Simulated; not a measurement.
# Rb2Cl6Ir2, PBE: a self-consistent calculation at fixed positions

Program: an electronic-structure code (development build), plane waves with its own PAW datasets. The cell is a known structure type with other elements put in, then strained and with its atoms displaced. It was generated, and needn't be a real material.

## Input

Lengths are in Å, energies in eV and positions fractional. Keys for the starting density, mixing and convergence are left out.

```yaml
crystal:
  lattice:
    - [6.855115, -0.036755, -0.027071]
    - [-3.459389, 5.948462, 0.017173]
    - [-0.022988, 0.003567, 5.816199]
  atoms:
    - { symbol: Rb, position: [0.321617, 0.673971, 0.755708] }
    - { symbol: Rb, position: [0.658264, 0.330746, 0.258304] }
    - { symbol: Cl, position: [0.173745, 0.858472, 0.233042] }
    - { symbol: Cl, position: [0.313678, 0.151253, 0.736765] }
    - { symbol: Cl, position: [0.160605, 0.314014, 0.247637] }
    - { symbol: Cl, position: [0.843461, 0.151016, 0.748731] }
    - { symbol: Cl, position: [0.68478, 0.84238, 0.239884] }
    - { symbol: Cl, position: [0.847265, 0.696986, 0.74837] }
    - { symbol: Ir, position: [0.012158, 0.003271, 0.999695] }
    - { symbol: Ir, position: [0.003888, 0.004014, 0.494008] }
kpoints:
  mp_grid: { grid: [3, 3, 3], shift: [0.0, 0.0, 0.0] }
magnetization:
  spin_polarized: false
scf:
  occupations: { method: fermi_dirac }
  lower_state_search: "off"
hamiltonian:
  pseudopotentials: { kind: paw }
  xc: pbe
basis:
  ecutwfc: 420
```

## Result

- Free energy: -36888.4080 eV per cell, -3688.8408 eV per atom (its zero depends on the PAW datasets)
- Energy extrapolated to zero smearing: -36888.2998 eV per cell
- Valence electrons: 94
- k-points at the start of the run: 14
- Spin: not polarised

Electrons near each atom are the smooth valence density's integral over a sphere (radii in Å: Rb 1.40, Cl 1.28, Ir 1.40). The spheres may overlap, only waves up to 11 Å⁻¹ are summed, and the values aren't ionic charges.

| Atom | Electrons |
|---|---|
| Rb 1 | 7.45 |
| Rb 2 | 7.45 |
| Cl 3 | 6.41 |
| Cl 4 | 6.42 |
| Cl 5 | 6.40 |
| Cl 6 | 6.37 |
| Cl 7 | 6.35 |
| Cl 8 | 6.40 |
| Ir 9 | 16.34 |
| Ir 10 | 16.29 |

Long-wave Fourier components of the smooth valence density, as its integral over the cell times exp(-iG·r), in electrons:

| h k l | d, Å | Re | Im |
|---|---|---|---|
| 1 -1 0 | 5.962 | 30.4 | -1.30 |
| 0 1 0 | 5.930 | 32.1 | -0.49 |
| 1 0 0 | 5.907 | 30.1 | -2.41 |
| 0 0 1 | 5.816 | 0.38 | -0.50 |
| 1 -1 -1 | 4.179 | 2.23 | 0.98 |
| 1 0 -1 | 4.157 | -2.07 | -1.94 |
| 0 1 1 | 4.155 | -3.11 | 1.37 |
| 0 1 -1 | 4.150 | 3.67 | 1.48 |
| 1 -1 1 | 4.148 | -2.70 | -1.16 |
| 1 0 1 | 4.132 | 2.67 | -0.13 |
| 1 -2 0 | 3.441 | 24.1 | 0.10 |
| 2 -1 0 | 3.427 | 23.6 | 0.22 |
| 1 1 0 | 3.409 | 23.7 | -1.57 |
| 2 -2 0 | 2.981 | 6.06 | -1.35 |

This state isn't known to be the ground state.
